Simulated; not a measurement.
# NGeCa3, PBE: a self-consistent calculation at fixed positions

Program: an electronic-structure code (development build), plane waves with its own PAW datasets. The cell matches entry 1527231 of the Crystallography Open Database, at 1.030 times its volume per atom.

## Input

Lengths are in Å, energies in eV and positions fractional. Keys for the starting density, mixing and convergence are left out.

```yaml
crystal:
  lattice:
    - [4.805233, 0.0, 0.0]
    - [0.0, 4.805233, 0.0]
    - [0.0, 0.0, 4.805233]
  atoms:
    - { symbol: "N", position: [0.5, 0.5, 0.5] }
    - { symbol: Ge, position: [0.0, 0.0, 0.0] }
    - { symbol: Ca, position: [0.0, 0.5, 0.5] }
    - { symbol: Ca, position: [0.5, 0.0, 0.5] }
    - { symbol: Ca, position: [0.5, 0.5, 0.0] }
kpoints:
  mp_grid: { grid: [4, 4, 4], shift: [0.5, 0.5, 0.5] }
magnetization:
  spin_polarized: false
scf:
  occupations: { method: fermi_dirac }
  lower_state_search: "off"
hamiltonian:
  pseudopotentials: { kind: paw }
  xc: pbe
basis:
  ecutwfc: 420
```

## Result

- Free energy: -10133.2589 eV per cell, -2026.6518 eV per atom (its zero depends on the PAW datasets)
- Energy extrapolated to zero smearing: -10133.1912 eV per cell
- Valence electrons: 49
- k-points at the start of the run: 4
- Spin: not polarised

Electrons near each atom are the smooth valence density's integral over a sphere (radii in Å: N 1.02, Ge 1.40, Ca 1.40). The spheres may overlap, only waves up to 11 Å⁻¹ are summed, and the values aren't ionic charges.

| Atom | Electrons |
|---|---|
| N 1 | 4.77 |
| Ge 2 | 12.77 |
| Ca 3 | 8.54 |
| Ca 4 | 8.54 |
| Ca 5 | 8.54 |

Long-wave Fourier components of the smooth valence density, as its integral over the cell times exp(-iG·r), in electrons:

| h k l | d, Å | Re | Im |
|---|---|---|---|
| 0 0 1 | 4.805 | -0.20 | 0.00 |
| 0 1 0 | 4.805 | -0.20 | 0.00 |
| 1 0 0 | 4.805 | -0.20 | 0.00 |
| 0 1 1 | 3.398 | 8.14 | 0.00 |
| 0 1 -1 | 3.398 | 8.14 | 0.00 |
| 1 0 1 | 3.398 | 8.14 | 0.00 |
| 1 0 -1 | 3.398 | 8.14 | 0.00 |
| 1 1 0 | 3.398 | 8.14 | 0.00 |
| 1 -1 0 | 3.398 | 8.14 | 0.00 |
| 1 1 1 | 2.774 | 21.7 | 0.00 |
| 1 1 -1 | 2.774 | 21.7 | 0.00 |
| 1 -1 1 | 2.774 | 21.7 | 0.00 |
| 1 -1 -1 | 2.774 | 21.7 | 0.00 |
| 0 0 2 | 2.403 | 24.8 | 0.00 |

This state isn't known to be the ground state.
